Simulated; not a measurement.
# HgAs2H6, a composed functional: a self-consistent calculation at fixed positions

Program: an electronic-structure code (development build), plane waves with its own PAW datasets. The cell is a known structure type with other elements put in, at an estimated volume. It was generated, and needn't be a real material.

## Input

Lengths are in Å, energies in eV and positions fractional. Keys for the starting density, mixing and convergence are left out.

```yaml
crystal:
  lattice:
    - [4.794897, 0.0, 0.0]
    - [-2.397448, 4.152506, 0.0]
    - [0.0, 0.0, 4.928456]
  atoms:
    - { symbol: Hg, position: [0.0, 0.0, 0.0] }
    - { symbol: As, position: [0.3333, 0.6667, 0.5] }
    - { symbol: As, position: [0.6667, 0.3333, 0.5] }
    - { symbol: H, position: [0.38, 0.0, 0.2955] }
    - { symbol: H, position: [0.0, 0.38, 0.2955] }
    - { symbol: H, position: [0.62, 0.62, 0.2955] }
    - { symbol: H, position: [0.0, 0.62, 0.7045] }
    - { symbol: H, position: [0.62, 0.0, 0.7045] }
    - { symbol: H, position: [0.38, 0.38, 0.7045] }
kpoints:
  mp_grid: { grid: [3, 3, 2], shift: [0, 0, 0] }
magnetization:
  spin_polarized: false
scf:
  occupations: { method: fermi_dirac }
hamiltonian:
  pseudopotentials: { kind: paw }
  xc: { exchange: pbe, correlation: pbe, exx: { coeff: 0.136 } }
basis:
  ecutwfc: 420
```

## Result

The hybrid ran on the mesh above. Its free energy and density were then corrected to a 4×4×4 mesh, by adding the change that a PBE run showed between the two meshes.

- Free energy: -23615.9609 eV per cell, -2623.9957 eV per atom (its zero depends on the PAW datasets)
- Valence electrons: 56
- k-points at the start of the run: 8
- Spin: not polarised

Electrons near each atom are the smooth valence density's integral over a sphere (radii in Å: Hg 1.40, As 1.40, H 0.66). The spheres may overlap, only waves up to 11 Å⁻¹ are summed, and the values aren't ionic charges.

| Atom | Electrons |
|---|---|
| Hg 1 | 18.58 |
| As 2 | 14.35 |
| As 3 | 14.35 |
| H 4 | 0.65 |
| H 5 | 0.65 |
| H 6 | 0.65 |
| H 7 | 0.65 |
| H 8 | 0.65 |
| H 9 | 0.65 |

Long-wave Fourier components of the smooth valence density, as its integral over the cell times exp(-iG·r), in electrons:

| h k l | d, Å | Re | Im |
|---|---|---|---|
| 0 0 1 | 4.928 | -10.1 | 0.00 |
| 1 0 0 | 4.152 | 2.86 | 0.00 |
| 0 1 0 | 4.152 | 2.86 | 0.00 |
| 1 -1 0 | 4.152 | 2.84 | 0.00 |
| 1 0 1 | 3.176 | 23.7 | 0.00 |
| 1 0 -1 | 3.176 | 23.7 | 0.00 |
| 0 1 1 | 3.176 | 23.7 | 0.00 |
| 0 1 -1 | 3.176 | 23.7 | 0.00 |
| 1 -1 1 | 3.176 | 23.7 | 0.00 |
| 1 -1 -1 | 3.176 | 23.7 | 0.00 |
| 0 0 2 | 2.464 | 24.9 | 0.00 |
| 1 1 0 | 2.397 | 25.6 | 0.00 |
| 1 -2 0 | 2.397 | 25.6 | 0.00 |
| 2 -1 0 | 2.397 | 25.6 | 0.00 |

This state isn't known to be the ground state.
